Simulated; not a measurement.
# FeO3Sr, a composed functional: a self-consistent calculation at fixed positions

Program: an electronic-structure code (development build), plane waves with its own PAW datasets. The cell is a known structure type with other elements put in, at an estimated volume. It was generated, and needn't be a real material.

## Input

Lengths are in Å, energies in eV and positions fractional. Keys for the starting density, mixing and convergence are left out.

```yaml
crystal:
  lattice:
    - [3.91605738, 0.0, 0.0]
    - [0.0, 3.91605738, 0.0]
    - [0.0, 0.0, 3.91605738]
  atoms:
    - { symbol: Fe, position: [0.5, 0.5, 0.5], spin: 4.0 }
    - { symbol: O, position: [0.5, 0.5, 0.0], spin: 0.0 }
    - { symbol: O, position: [0.0, 0.5, 0.5], spin: 0.0 }
    - { symbol: O, position: [0.5, 0.0, 0.5], spin: 0.0 }
    - { symbol: Sr, position: [0.0, 0.0, 0.0], spin: 0.0 }
kpoints:
  mp_grid: { grid: [3, 3, 3], shift: [0, 0, 0] }
magnetization:
  spin_polarized: true
scf:
  occupations: { method: fermi_dirac }
hamiltonian:
  pseudopotentials: { kind: paw }
  xc:
    exchange: hjs_pbesol
    correlation: pbesol
    exx: { coeff: 0.257, omega: 0.262 }
basis:
  ecutwfc: 420
```

## Result

The hybrid ran on the mesh above. Its free energy and density were then corrected to a 5×5×5 mesh, by adding the change that a PBEsol run showed between the two meshes.

- Free energy: -9657.1471 eV per cell, -1931.4294 eV per atom (its zero depends on the PAW datasets)
- Valence electrons: 44
- k-points at the start of the run: 4
- Spin: collinear
- Total spin moment of the cell: about 4.2 μB

Electrons near each atom are the smooth valence density's integral over a sphere (radii in Å: Fe 1.40, O 0.95, Sr 1.40). The spheres may overlap, only waves up to 11 Å⁻¹ are summed, and the values aren't ionic charges. The spin moments are the program's own, from other spheres that don't overlap.

| Atom | Electrons | Spin moment, μB |
|---|---|---|
| Fe 1 | 16.18 | 3.59 |
| O 2 | 5.67 | 0.02 |
| O 3 | 5.67 | 0.02 |
| O 4 | 5.67 | 0.02 |
| Sr 5 | 8.02 | 0.00 |

Long-wave Fourier components of the smooth valence density, as its integral over the cell times exp(-iG·r), in electrons:

| h k l | d, Å | Re | Im |
|---|---|---|---|
| 0 0 1 | 3.916 | -11.6 | 0.00 |
| 0 1 0 | 3.916 | -11.6 | 0.00 |
| 1 0 0 | 3.916 | -11.6 | 0.00 |
| 0 1 1 | 2.769 | 10.5 | 0.00 |
| 0 1 -1 | 2.769 | 10.5 | 0.00 |
| 1 0 1 | 2.769 | 10.5 | 0.00 |
| 1 0 -1 | 2.769 | 10.5 | 0.00 |
| 1 1 0 | 2.769 | 10.5 | 0.00 |
| 1 -1 0 | 2.769 | 10.5 | 0.00 |
| 1 1 1 | 2.261 | 4.38 | 0.00 |
| 1 1 -1 | 2.261 | 4.38 | 0.00 |
| 1 -1 1 | 2.261 | 4.38 | 0.00 |
| 1 -1 -1 | 2.261 | 4.38 | 0.00 |
| 0 0 2 | 1.958 | 19.0 | 0.00 |

This state isn't known to be the ground state.
